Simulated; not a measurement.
# Y2Cu4, a composed functional: a self-consistent calculation at fixed positions

Program: an electronic-structure code (development build), plane waves with its own PAW datasets. The cell is a known structure type with other elements put in, at an estimated volume. It was generated, and needn't be a real material.

## Input

Lengths are in Å, energies in eV and positions fractional. Keys for the starting density, mixing and convergence are left out.

```yaml
crystal:
  lattice:
    - [0.0, 3.838552, 3.838552]
    - [3.838552, 0.0, 3.838552]
    - [3.838552, 3.838552, 0.0]
  atoms:
    - { symbol: "Y", position: [0.0, 0.0, 0.0] }
    - { symbol: "Y", position: [0.25, 0.25, 0.25] }
    - { symbol: Cu, position: [0.625, 0.625, 0.625], spin: 1.0 }
    - { symbol: Cu, position: [0.125, 0.625, 0.625], spin: 1.0 }
    - { symbol: Cu, position: [0.625, 0.625, 0.125], spin: 1.0 }
    - { symbol: Cu, position: [0.625, 0.125, 0.625], spin: 1.0 }
kpoints:
  mp_grid: { grid: [2, 2, 2], shift: [0, 0, 0] }
magnetization:
  spin_polarized: true
scf:
  occupations: { method: fermi_dirac }
hamiltonian:
  pseudopotentials: { kind: paw }
  xc:
    exchange: pbe
    correlation: pbe
    exx: { coeff: 0.283, omega: 0.3 }
basis:
  ecutwfc: 420
```

## Result

The hybrid ran on the mesh above. Its free energy and density were then corrected to a 4×4×4 mesh, by adding the change that a PBE run showed between the two meshes.

- Free energy: -34199.6567 eV per cell, -5699.9428 eV per atom (its zero depends on the PAW datasets)
- Valence electrons: 98
- k-points at the start of the run: 3
- Spin: collinear, with every site's spin moment under 0.01 μB

Electrons near each atom are the smooth valence density's integral over a sphere (radii in Å: Y 1.40, Cu 1.40). The spheres may overlap, only waves up to 11 Å⁻¹ are summed, and the values aren't ionic charges.

| Atom | Electrons |
|---|---|
| Y 1 | 8.77 |
| Y 2 | 8.77 |
| Cu 3 | 18.55 |
| Cu 4 | 18.55 |
| Cu 5 | 18.55 |
| Cu 6 | 18.55 |

Long-wave Fourier components of the smooth valence density, as its integral over the cell times exp(-iG·r), in electrons:

| h k l | d, Å | Re | Im |
|---|---|---|---|
| 0 1 0 | 4.432 | -16.3 | 16.3 |
| 1 0 0 | 4.432 | -16.3 | 16.3 |
| 0 0 1 | 4.432 | -16.3 | 16.3 |
| 1 1 1 | 4.432 | -16.3 | -16.3 |
| 1 -1 0 | 2.714 | 9.08 | 0.00 |
| 0 1 -1 | 2.714 | 9.08 | 0.00 |
| 1 0 -1 | 2.714 | 9.08 | 0.00 |
| 1 2 1 | 2.714 | 9.08 | 0.00 |
| 2 1 1 | 2.714 | 9.08 | 0.00 |
| 1 1 2 | 2.714 | 9.08 | 0.00 |
| 0 2 1 | 2.315 | 21.7 | 21.7 |
| 1 2 0 | 2.315 | 21.7 | 21.7 |
| 2 0 1 | 2.315 | 21.7 | 21.7 |
| 2 1 0 | 2.315 | 21.7 | 21.7 |

This state isn't known to be the ground state.
